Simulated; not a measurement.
# Hg2In4S8, PBE: a self-consistent calculation at fixed positions

Program: an electronic-structure code (development build), plane waves with its own PAW datasets. The cell is disordered. It was generated, and needn't be a real material.

## Input

Lengths are in Å, energies in eV and positions fractional. Keys for the starting density, mixing and convergence are left out.

```yaml
crystal:
  lattice:
    - [7.411915, 1.237488, 0.729658]
    - [-1.508417, 6.509957, 1.096612]
    - [1.59127, -0.04282, 6.988683]
  atoms:
    - { symbol: Hg, position: [0.927789, 0.164528, 0.794165] }
    - { symbol: Hg, position: [0.920275, 0.962101, 0.318374] }
    - { symbol: In, position: [0.271991, 0.402712, 0.001758] }
    - { symbol: In, position: [0.461447, 0.433972, 0.523122] }
    - { symbol: In, position: [0.913194, 0.416614, 0.399314] }
    - { symbol: In, position: [0.229097, 0.894931, 0.894417] }
    - { symbol: S, position: [0.517915, 0.876121, 0.412512] }
    - { symbol: S, position: [0.649313, 0.247549, 0.158386] }
    - { symbol: S, position: [0.721862, 0.645758, 0.741695] }
    - { symbol: S, position: [0.251381, 0.706341, 0.282168] }
    - { symbol: S, position: [0.843678, 0.675851, 0.068854] }
    - { symbol: S, position: [0.263857, 0.13328, 0.363571] }
    - { symbol: S, position: [0.084495, 0.579059, 0.703279] }
    - { symbol: S, position: [0.582774, 0.91332, 0.9996] }
kpoints:
  mp_grid: { grid: [3, 3, 3], shift: [0.5, 0.0, 0.0] }
magnetization:
  spin_polarized: false
scf:
  occupations: { method: fermi_dirac }
  lower_state_search: "off"
hamiltonian:
  pseudopotentials: { kind: paw }
  xc: pbe
basis:
  ecutwfc: 420
```

## Result

- Free energy: -57228.8694 eV per cell, -4087.7764 eV per atom (its zero depends on the PAW datasets)
- Energy extrapolated to zero smearing: -57228.6860 eV per cell
- Valence electrons: 140
- k-points at the start of the run: 14
- Spin: not polarised

Electrons near each atom are the smooth valence density's integral over a sphere (radii in Å: Hg 1.40, In 1.40, S 1.32). The spheres may overlap, only waves up to 11 Å⁻¹ are summed, and the values aren't ionic charges.

| Atom | Electrons |
|---|---|
| Hg 1 | 18.45 |
| Hg 2 | 18.43 |
| In 3 | 11.24 |
| In 4 | 11.23 |
| In 5 | 11.26 |
| In 6 | 11.23 |
| S 7 | 4.95 |
| S 8 | 4.97 |
| S 9 | 4.95 |
| S 10 | 5.03 |
| S 11 | 4.98 |
| S 12 | 5.01 |
| S 13 | 5.03 |
| S 14 | 4.93 |

Long-wave Fourier components of the smooth valence density, as the integral over the cell of the density times exp(-iG·r), in electrons:

| h k l | d, Å | Re | Im |
|---|---|---|---|
| 1 0 0 | 7.151 | 24.2 | 0.90 |
| 0 0 1 | 6.760 | -0.67 | -5.17 |
| 0 1 0 | 6.713 | 6.35 | -7.80 |
| 1 0 1 | 5.946 | 5.38 | -8.12 |
| 1 -1 0 | 5.108 | 11.1 | 14.6 |
| 0 1 1 | 5.087 | 15.6 | -2.79 |
| 1 1 0 | 4.706 | 18.5 | 0.67 |
| 1 1 1 | 4.543 | 11.2 | 6.65 |
| 0 1 -1 | 4.495 | 1.99 | 8.24 |
| 1 -1 1 | 4.365 | -12.0 | -0.90 |
| 1 0 -1 | 4.280 | -4.35 | -11.4 |
| 1 -1 -1 | 3.836 | 2.37 | 6.75 |
| 2 0 1 | 3.681 | -18.7 | -13.1 |
| 2 0 0 | 3.575 | 5.81 | 27.6 |

This state isn't known to be the ground state.
